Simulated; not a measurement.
# Al2Li2S4, r2SCAN: a self-consistent calculation at fixed positions

Program: an electronic-structure code (development build), plane waves with its own PAW datasets. The cell is a known structure type with other elements put in, then strained and with its atoms displaced. It was generated, and needn't be a real material.

## Input

Lengths are in Å, energies in eV and positions fractional. Keys for the starting density, mixing and convergence are left out.

```yaml
crystal:
  lattice:
    - [0.021852, 5.410576, 0.004219]
    - [5.384025, 0.021852, 0.003861]
    - [2.699312, 2.71225, -5.033181]
  atoms:
    - { symbol: Al, position: [0.496823, 0.49488, 0.99983] }
    - { symbol: Al, position: [0.247, 0.736099, 0.506801] }
    - { symbol: Li, position: [0.998264, 0.002687, 0.006142] }
    - { symbol: Li, position: [0.75431, 0.240249, 0.509629] }
    - { symbol: S, position: [0.371878, 0.403231, 0.750553] }
    - { symbol: S, position: [0.610101, 0.128549, 0.252282] }
    - { symbol: S, position: [0.883166, 0.870529, 0.742393] }
    - { symbol: S, position: [0.132121, 0.626026, 0.250555] }
kpoints:
  mp_grid: { grid: [4, 4, 4], shift: [0.5, 0.0, 0.0] }
magnetization:
  spin_polarized: false
scf:
  occupations: { method: gaussian, width: 0.0122 }
  lower_state_search: "off"
hamiltonian:
  pseudopotentials: { kind: paw }
  xc: r2scan
basis:
  ecutwfc: 500
```

## Result

- Free energy: -5125.7952 eV per cell, -640.7244 eV per atom (its zero depends on the PAW datasets)
- Energy extrapolated to zero smearing: -5125.7952 eV per cell
- Valence electrons: 36
- k-points at the start of the run: 32
- Spin: not polarised

Electrons near each atom are the smooth valence density's integral over a sphere (radii in Å: Al 1.40, Li 1.40, S 1.32). The spheres may overlap, only waves up to 11 Å⁻¹ are summed, and the values aren't ionic charges.

| Atom | Electrons |
|---|---|
| Al 1 | 2.51 |
| Al 2 | 2.60 |
| Li 3 | 3.12 |
| Li 4 | 3.16 |
| S 5 | 5.62 |
| S 6 | 5.53 |
| S 7 | 5.53 |
| S 8 | 5.54 |

Long-wave Fourier components of the smooth valence density, as the integral over the cell of the density times exp(-iG·r), in electrons:

| h k l | d, Å | Re | Im |
|---|---|---|---|
| 0 0 1 | 5.037 | -0.29 | 0.10 |
| 1 0 0 | 4.770 | 0.81 | 0.23 |
| 1 0 1 | 4.763 | 0.39 | -0.52 |
| 0 1 0 | 4.751 | 0.30 | -0.34 |
| 0 1 1 | 4.745 | 0.01 | 0.07 |
| 1 1 1 | 3.832 | 0.03 | 0.47 |
| 1 -1 0 | 3.801 | -0.05 | 0.44 |
| 1 1 0 | 3.053 | 5.17 | 11.3 |
| 1 1 2 | 3.047 | 4.37 | -11.4 |
| 1 -1 -1 | 3.034 | 5.11 | -10.9 |
| 1 -1 1 | 3.034 | 3.99 | 10.7 |
| 1 0 -1 | 2.855 | 1.60 | -1.90 |
| 1 0 2 | 2.851 | 2.08 | 1.60 |
| 0 1 -1 | 2.851 | 1.71 | 1.80 |

This state isn't known to be the ground state.
